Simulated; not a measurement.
# AuLi2Si4Cd6, RPBE: a self-consistent calculation at fixed positions

Program: an electronic-structure code (development build), plane waves with its own PAW datasets. The cell is a known structure type with other elements put in, then strained and with its atoms displaced. It was generated, and needn't be a real material.

## Input

Lengths are in Å, energies in eV and positions fractional. Keys for the starting density, mixing and convergence are left out.

```yaml
crystal:
  lattice:
    - [4.238681, -4.6e-05, 0.003696]
    - [-2.11938, 3.698051, 0.009709]
    - [-2.104569, 1.286086, 17.087942]
  atoms:
    - { symbol: Au, position: [0.99192, 0.998998, 0.999735] }
    - { symbol: Li, position: [0.438805, 0.562693, 0.299669] }
    - { symbol: Li, position: [0.547845, 0.413799, 0.698474] }
    - { symbol: Si, position: [0.149083, 0.875483, 0.408884] }
    - { symbol: Si, position: [0.866385, 0.12652, 0.5962] }
    - { symbol: Si, position: [0.727894, 0.253271, 0.200062] }
    - { symbol: Si, position: [0.262339, 0.738968, 0.799323] }
    - { symbol: Cd, position: [0.695784, 0.335081, 0.047744] }
    - { symbol: Cd, position: [0.310369, 0.674297, 0.951] }
    - { symbol: Cd, position: [0.0517, 0.947189, 0.152452] }
    - { symbol: Cd, position: [0.961481, 0.067629, 0.844643] }
    - { symbol: Cd, position: [0.80515, 0.189952, 0.44482] }
    - { symbol: Cd, position: [0.17452, 0.80541, 0.556447] }
kpoints:
  mp_grid: { grid: [5, 5, 1], shift: [0.5, 0.5, 0.5] }
magnetization:
  spin_polarized: false
scf:
  occupations: { method: fermi_dirac, width: 0.011 }
  lower_state_search: "off"
hamiltonian:
  pseudopotentials: { kind: paw }
  xc: rpbe
basis:
  ecutwfc: 420
```

## Result

- Free energy: -65700.6635 eV per cell, -5053.8972 eV per atom (its zero depends on the PAW datasets)
- Energy extrapolated to zero smearing: -65700.6603 eV per cell
- Valence electrons: 161
- k-points at the start of the run: 13
- Spin: not polarised

Electrons near each atom are the smooth valence density's integral over a sphere (radii in Å: Au 1.40, Li 1.40, Si 1.40, Cd 1.40). The spheres may overlap, only waves up to 11 Å⁻¹ are summed, and the values aren't ionic charges.

| Atom | Electrons |
|---|---|
| Au 1 | 18.32 |
| Li 2 | 2.41 |
| Li 3 | 2.43 |
| Si 4 | 3.29 |
| Si 5 | 3.24 |
| Si 6 | 3.22 |
| Si 7 | 3.24 |
| Cd 8 | 19.10 |
| Cd 9 | 19.10 |
| Cd 10 | 18.96 |
| Cd 11 | 18.96 |
| Cd 12 | 19.00 |
| Cd 13 | 19.00 |

Long-wave Fourier components of the smooth valence density, as its integral over the cell times exp(-iG·r), in electrons:

| h k l | d, Å | Re | Im |
|---|---|---|---|
| 0 0 1 | 17.086 | 35.8 | 0.63 |
| 0 0 2 | 8.543 | 56.8 | -0.33 |
| 0 0 3 | 5.695 | -13.2 | -0.40 |
| 0 0 4 | 4.271 | 6.92 | -0.45 |
| 0 1 0 | 3.687 | 36.5 | -0.92 |
| 1 0 0 | 3.669 | 41.9 | 0.19 |
| 1 -1 -1 | 3.669 | 41.6 | 1.18 |
| 0 1 1 | 3.663 | -4.04 | -0.34 |
| 1 -1 0 | 3.639 | -4.71 | -0.65 |
| 1 0 -1 | 3.638 | -3.59 | -1.47 |
| 0 1 -1 | 3.547 | 13.0 | -0.11 |
| 1 0 1 | 3.539 | 19.0 | 0.60 |
| 1 -1 -2 | 3.536 | 15.6 | 0.33 |
| 0 1 2 | 3.486 | 11.9 | 1.02 |

This state isn't known to be the ground state.
